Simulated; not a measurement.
# BrMnO3, r2SCANh: a self-consistent calculation at fixed positions

Program: an electronic-structure code (development build), plane waves with its own PAW datasets. The cell is a known structure type with other elements put in, at an estimated volume. It was generated, and needn't be a real material.

## Input

Lengths are in Å, energies in eV and positions fractional. Keys for the starting density, mixing and convergence are left out.

```yaml
crystal:
  lattice:
    - [3.82415291, 0.0, 0.0]
    - [0.0, 3.82415291, 0.0]
    - [0.0, 0.0, 4.71909835]
  atoms:
    - { symbol: Br, position: [0.0, 0.0, 0.0] }
    - { symbol: Mn, position: [0.5, 0.5, 0.5674], spin: 4.5 }
    - { symbol: O, position: [0.5, 0.5, 0.2102] }
    - { symbol: O, position: [0.5, 0.0, 0.6915] }
    - { symbol: O, position: [0.0, 0.5, 0.6915] }
kpoints:
  mp_grid: { grid: [3, 3, 2], shift: [0, 0, 0] }
magnetization:
  spin_polarized: true
scf:
  occupations: { method: cold, width: 0.0169 }
hamiltonian:
  pseudopotentials: { kind: paw }
  xc: r2scanh
basis:
  ecutwfc: 500
```

## Result

The hybrid ran on the mesh above. Its free energy and density were then corrected to a 5×5×4 mesh, by adding the change that an r2SCAN run showed between the two meshes.

- Free energy: -8394.4664 eV per cell, -1678.8933 eV per atom (its zero depends on the PAW datasets)
- Valence electrons: 40
- Spin: collinear
- Total spin moment of the cell: about 0.0 μB

Electrons near each atom are the smooth valence density's integral over a sphere (radii in Å: Br 1.40, Mn 1.40, O 0.95). The spheres may overlap, only waves up to 11 Å⁻¹ are summed, and the values aren't ionic charges. The spin moments are the program's own, from other spheres that don't overlap.

| Atom | Electrons | Spin moment, μB |
|---|---|---|
| Br 1 | 5.72 | -1.05 |
| Mn 2 | 15.26 | 2.49 |
| O 3 | 5.58 | -0.29 |
| O 4 | 5.55 | -0.60 |
| O 5 | 5.54 | -0.62 |

Long-wave Fourier components of the smooth valence density, as its integral over the cell times exp(-iG·r), in electrons:

| h k l | d, Å | Re | Im |
|---|---|---|---|
| 0 0 1 | 4.719 | -9.11 | 9.77 |
| 0 1 0 | 3.824 | -12.5 | 0.00 |
| 1 0 0 | 3.824 | -12.6 | 0.00 |
| 0 1 1 | 2.971 | 10.8 | 0.17 |
| 0 1 -1 | 2.971 | 10.8 | -0.17 |
| 1 0 1 | 2.971 | 10.8 | 0.18 |
| 1 0 -1 | 2.971 | 10.8 | -0.18 |
| 1 1 0 | 2.704 | 7.55 | 0.00 |
| 1 -1 0 | 2.704 | 7.55 | 0.00 |
| 0 0 2 | 2.360 | -1.39 | -13.1 |
| 1 1 1 | 2.346 | -2.91 | -6.73 |
| 1 1 -1 | 2.346 | -2.91 | 6.73 |
| 1 -1 1 | 2.346 | -2.91 | -6.73 |
| 1 -1 -1 | 2.346 | -2.91 | 6.73 |

This state isn't known to be the ground state.
